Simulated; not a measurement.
# Ba4S2, r2SCAN: a self-consistent calculation at fixed positions

Program: an electronic-structure code (development build), plane waves with its own PAW datasets. The cell is a known structure type with other elements put in, at an estimated volume. It was generated, and needn't be a real material.

## Input

Lengths are in Å, energies in eV and positions fractional. Keys for the starting density, mixing and convergence are left out.

```yaml
crystal:
  lattice:
    - [0.0, 5.087082, 0.0]
    - [5.087082, 0.0, 0.0]
    - [2.543541, 2.543541, -8.607382]
  atoms:
    - { symbol: Ba, position: [0.5, 0.0, 0.0] }
    - { symbol: Ba, position: [0.0, 0.5, 0.0] }
    - { symbol: Ba, position: [0.325, 0.325, 0.35] }
    - { symbol: Ba, position: [0.675, 0.675, 0.65] }
    - { symbol: S, position: [0.136, 0.136, 0.728] }
    - { symbol: S, position: [0.864, 0.864, 0.272] }
kpoints:
  mp_grid: { grid: [4, 4, 2], shift: [0.5, 0.5, 0.0] }
magnetization:
  spin_polarized: false
scf:
  occupations: { method: fermi_dirac, width: 0.0133 }
  lower_state_search: "off"
hamiltonian:
  pseudopotentials: { kind: paw }
  xc: r2scan
basis:
  ecutwfc: 500
```

## Result

- Free energy: -25676.4487 eV per cell, -4279.4081 eV per atom (its zero depends on the PAW datasets)
- Energy extrapolated to zero smearing: -25676.4446 eV per cell
- Valence electrons: 52
- k-points at the start of the run: 12
- Spin: not polarised

Electrons near each atom are the smooth valence density's integral over a sphere (radii in Å: Ba 1.40, S 1.32). The spheres may overlap, only waves up to 11 Å⁻¹ are summed, and the values aren't ionic charges.

| Atom | Electrons |
|---|---|
| Ba 1 | 7.45 |
| Ba 2 | 7.45 |
| Ba 3 | 7.35 |
| Ba 4 | 7.35 |
| S 5 | 5.21 |
| S 6 | 5.21 |

Long-wave Fourier components of the smooth valence density, as its integral over the cell times exp(-iG·r), in electrons:

| h k l | d, Å | Re | Im |
|---|---|---|---|
| 0 0 1 | 8.607 | 5.68 | 0.00 |
| 0 1 0 | 4.878 | 0.10 | 0.00 |
| 0 1 1 | 4.878 | 0.10 | 0.00 |
| 1 0 0 | 4.878 | 0.10 | 0.00 |
| 1 0 1 | 4.878 | 0.10 | 0.00 |
| 0 0 2 | 4.304 | -0.11 | 0.00 |
| 0 1 2 | 3.807 | 3.05 | 0.00 |
| 0 1 -1 | 3.807 | 3.04 | 0.00 |
| 1 0 2 | 3.807 | 3.05 | 0.00 |
| 1 0 -1 | 3.807 | 3.04 | 0.00 |
| 1 1 1 | 3.597 | 7.25 | 0.00 |
| 1 -1 0 | 3.597 | 7.24 | 0.00 |
| 1 1 0 | 3.319 | -13.5 | 0.00 |
| 1 1 2 | 3.319 | -13.5 | 0.00 |

This state isn't known to be the ground state.
